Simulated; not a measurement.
# Sc6Os2C8, PBE: a self-consistent calculation at fixed positions

Program: an electronic-structure code (development build), plane waves with its own PAW datasets. The cell is disordered. It was generated, and needn't be a real material.

## Input

Lengths are in Å, energies in eV and positions fractional. Keys for the starting density, mixing and convergence are left out.

```yaml
crystal:
  lattice:
    - [6.863522, -0.528648, -0.183277]
    - [0.561861, 5.652771, 0.144743]
    - [-0.286911, 0.249065, 5.373078]
  atoms:
    - { symbol: Sc, position: [0.699508, 0.197349, 0.070821] }
    - { symbol: Sc, position: [0.080065, 0.27924, 0.915511] }
    - { symbol: Sc, position: [0.946144, 0.76206, 0.822822] }
    - { symbol: Sc, position: [0.385568, 0.486683, 0.217398] }
    - { symbol: Sc, position: [0.650322, 0.193963, 0.565606] }
    - { symbol: Sc, position: [0.315225, 0.942132, 0.69735] }
    - { symbol: Os, position: [0.158389, 0.882122, 0.233183] }
    - { symbol: Os, position: [0.074082, 0.271992, 0.415623] }
    - { symbol: C, position: [0.57586, 0.793705, 0.443653] }
    - { symbol: C, position: [0.988465, 0.634971, 0.436902] }
    - { symbol: C, position: [0.22744, 0.57944, 0.56145] }
    - { symbol: C, position: [0.422345, 0.557186, 0.796512] }
    - { symbol: C, position: [0.738117, 0.80784, 0.212819] }
    - { symbol: C, position: [0.508724, 0.868199, 0.062066] }
    - { symbol: C, position: [0.613826, 0.747496, 0.766611] }
    - { symbol: C, position: [0.845905, 0.534055, 0.190291] }
kpoints:
  mp_grid: { grid: [3, 3, 4], shift: [0.0, 0.0, 0.0] }
magnetization:
  spin_polarized: false
scf:
  occupations: { method: fermi_dirac }
  lower_state_search: "off"
hamiltonian:
  pseudopotentials: { kind: paw }
  xc: pbe
basis:
  ecutwfc: 420
```

## Result

- Free energy: -37574.6876 eV per cell, -2348.4180 eV per atom (its zero depends on the PAW datasets)
- Energy extrapolated to zero smearing: -37574.5120 eV per cell
- Valence electrons: 130
- k-points at the start of the run: 19
- Spin: not polarised

Electrons near each atom are the smooth valence density's integral over a sphere (radii in Å: Sc 1.40, Os 1.40, C 1.06). The spheres may overlap, only waves up to 11 Å⁻¹ are summed, and the values aren't ionic charges.

| Atom | Electrons |
|---|---|
| Sc 1 | 9.92 |
| Sc 2 | 9.85 |
| Sc 3 | 9.82 |
| Sc 4 | 9.90 |
| Sc 5 | 9.65 |
| Sc 6 | 10.05 |
| Os 7 | 14.93 |
| Os 8 | 15.09 |
| C 9 | 3.67 |
| C 10 | 3.90 |
| C 11 | 3.83 |
| C 12 | 3.65 |
| C 13 | 3.76 |
| C 14 | 3.63 |
| C 15 | 3.73 |
| C 16 | 3.75 |

Long-wave Fourier components of the smooth valence density, as its integral over the cell times exp(-iG·r), in electrons:

| h k l | d, Å | Re | Im |
|---|---|---|---|
| 1 0 0 | 6.860 | 11.5 | -12.2 |
| 0 1 0 | 5.668 | 5.42 | -0.31 |
| 0 0 1 | 5.355 | -2.39 | -10.2 |
| 1 1 0 | 4.429 | 4.58 | -4.74 |
| 1 0 -1 | 4.407 | 3.25 | 11.2 |
| 1 -1 0 | 4.312 | -6.58 | 5.14 |
| 1 0 1 | 4.058 | -5.09 | 2.18 |
| 0 1 1 | 4.032 | -2.53 | 8.42 |
| 0 1 -1 | 3.767 | 4.02 | -0.47 |
| 1 -1 -1 | 3.546 | 2.41 | 1.02 |
| 2 0 0 | 3.430 | 1.84 | -18.8 |
| 1 1 -1 | 3.416 | 4.09 | 12.2 |
| 1 1 1 | 3.410 | 4.38 | -6.71 |
| 1 -1 1 | 3.198 | 6.11 | -5.93 |

This state isn't known to be the ground state.
